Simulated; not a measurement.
# Ni4As4, PBE: a self-consistent calculation at fixed positions

Program: an electronic-structure code (development build), plane waves with its own PAW datasets. The cell is a known structure type with other elements put in, then strained and with its atoms displaced. It was generated, and needn't be a real material.

## Input

Lengths are in Å, energies in eV and positions fractional. Keys for the starting density, mixing and convergence are left out.

```yaml
crystal:
  lattice:
    - [5.801145, 0.021989, 0.087325]
    - [0.019827, 5.326842, -0.180874]
    - [0.051452, -0.11819, 3.538169]
  atoms:
    - { symbol: Ni, position: [0.273071, 0.018705, 0.221213] }
    - { symbol: Ni, position: [0.73145, 0.969055, 0.744207] }
    - { symbol: Ni, position: [0.755028, 0.49619, 0.753341] }
    - { symbol: Ni, position: [0.219014, 0.482046, 0.218151] }
    - { symbol: As, position: [0.613215, 0.272419, 0.286715] }
    - { symbol: As, position: [0.397605, 0.754701, 0.754521] }
    - { symbol: As, position: [0.101262, 0.267074, 0.811519] }
    - { symbol: As, position: [0.903881, 0.753297, 0.259336] }
kpoints:
  mp_grid: { grid: [3, 4, 5], shift: [0.0, 0.0, 0.5] }
magnetization:
  spin_polarized: false
scf:
  occupations: { method: fermi_dirac }
  lower_state_search: "off"
hamiltonian:
  pseudopotentials: { kind: paw }
  xc: pbe
basis:
  ecutwfc: 420
```

## Result

- Free energy: -42783.1855 eV per cell, -5347.8982 eV per atom (its zero depends on the PAW datasets)
- Energy extrapolated to zero smearing: -42783.1089 eV per cell
- Valence electrons: 132
- k-points at the start of the run: 31
- Spin: not polarised

Electrons near each atom are the smooth valence density's integral over a sphere (radii in Å: Ni 1.38, As 1.40). The spheres may overlap, only waves up to 11 Å⁻¹ are summed, and the values aren't ionic charges.

| Atom | Electrons |
|---|---|
| Ni 1 | 18.13 |
| Ni 2 | 18.12 |
| Ni 3 | 18.28 |
| Ni 4 | 18.55 |
| As 5 | 14.37 |
| As 6 | 14.40 |
| As 7 | 14.80 |
| As 8 | 14.42 |

Long-wave Fourier components of the smooth valence density, as the integral over the cell of the density times exp(-iG·r), in electrons:

| h k l | d, Å | Re | Im |
|---|---|---|---|
| 1 0 0 | 5.799 | 0.33 | 0.72 |
| 0 1 0 | 5.318 | -2.86 | -0.79 |
| 1 1 0 | 3.937 | -12.1 | -1.63 |
| 1 -1 0 | 3.902 | -2.15 | -0.15 |
| 0 0 1 | 3.531 | 6.64 | 0.02 |
| 1 0 1 | 3.057 | -25.7 | -13.0 |
| 0 1 -1 | 3.038 | 4.74 | -2.68 |
| 1 0 -1 | 2.977 | 34.1 | -6.40 |
| 2 0 0 | 2.900 | -41.0 | -4.04 |
| 0 1 1 | 2.854 | -6.81 | -2.28 |
| 1 -1 1 | 2.714 | -27.9 | 4.67 |
| 1 1 -1 | 2.668 | -32.6 | -6.04 |
| 0 2 0 | 2.659 | 13.3 | 10.9 |
| 1 1 1 | 2.591 | 22.5 | -4.07 |

This state isn't known to be the ground state. Spin polarisation was switched off, and a magnetic state may lie much lower.
